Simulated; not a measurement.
# KF6RhRb2, r2SCAN: a self-consistent calculation at fixed positions

Program: an electronic-structure code (development build), plane waves with its own PAW datasets. The cell is strained, with displaced atoms. It was generated, and needn't be a real material.

## Input

Lengths are in Å, energies in eV and positions fractional. Keys for the starting density, mixing and convergence are left out.

```yaml
crystal:
  lattice:
    - [0.10911, 4.354152, 4.364863]
    - [4.529123, 0.012326, 4.461647]
    - [4.494174, 4.415988, 0.047274]
  atoms:
    - { symbol: K, position: [0.503809, 0.494788, 0.500145] }
    - { symbol: F, position: [0.789748, 0.210378, 0.218066] }
    - { symbol: F, position: [0.199018, 0.784595, 0.236793] }
    - { symbol: F, position: [0.21634, 0.781985, 0.776938] }
    - { symbol: F, position: [0.76135, 0.229782, 0.775632] }
    - { symbol: F, position: [0.21069, 0.222159, 0.780496] }
    - { symbol: F, position: [0.778726, 0.77433, 0.22395] }
    - { symbol: Rh, position: [0.005859, 0.009766, 0.998403] }
    - { symbol: Rb, position: [0.254104, 0.23827, 0.251194] }
    - { symbol: Rb, position: [0.762364, 0.747667, 0.737865] }
kpoints:
  mp_grid: { grid: [4, 4, 4], shift: [0.5, 0.0, 0.5] }
magnetization:
  spin_polarized: false
scf:
  occupations: { method: cold, width: 0.2597 }
  lower_state_search: "off"
hamiltonian:
  pseudopotentials: { kind: paw }
  xc: r2scan
basis:
  ecutwfc: 500
```

## Result

- Free energy: -19380.6221 eV per cell, -1938.0622 eV per atom (its zero depends on the PAW datasets)
- Energy extrapolated to zero smearing: -19380.6221 eV per cell
- Valence electrons: 86
- k-points at the start of the run: 32
- Spin: not polarised

Electrons near each atom are the smooth valence density's integral over a sphere (radii in Å: K 1.40, F 0.96, Rh 1.40, Rb 1.40). The spheres may overlap, only waves up to 11 Å⁻¹ are summed, and the values aren't ionic charges.

| Atom | Electrons |
|---|---|
| K 1 | 7.96 |
| F 2 | 6.79 |
| F 3 | 6.77 |
| F 4 | 6.73 |
| F 5 | 6.73 |
| F 6 | 6.81 |
| F 7 | 6.73 |
| Rh 8 | 17.04 |
| Rb 9 | 7.44 |
| Rb 10 | 7.45 |

Long-wave Fourier components of the smooth valence density, as its integral over the cell times exp(-iG·r), in electrons:

| h k l | d, Å | Re | Im |
|---|---|---|---|
| 1 1 1 | 5.153 | 13.6 | -0.98 |
| 0 1 0 | 5.135 | 14.6 | -1.03 |
| 0 0 1 | 5.082 | 12.7 | 0.09 |
| 1 0 0 | 4.987 | 15.5 | 0.03 |
| 0 1 1 | 4.455 | 21.7 | -2.99 |
| 1 1 0 | 4.388 | 21.4 | -0.59 |
| 1 0 1 | 4.378 | 21.2 | -1.13 |
| 1 2 1 | 3.178 | 15.4 | -1.73 |
| 1 1 2 | 3.150 | 14.8 | -0.47 |
| 0 1 -1 | 3.118 | 14.6 | -0.62 |
| 1 -1 0 | 3.096 | 15.4 | -1.95 |
| 2 1 1 | 3.081 | 15.0 | -4.00 |
| 1 0 -1 | 3.076 | 14.9 | 0.33 |
| 1 2 2 | 2.713 | 2.12 | -1.87 |

This state isn't known to be the ground state.
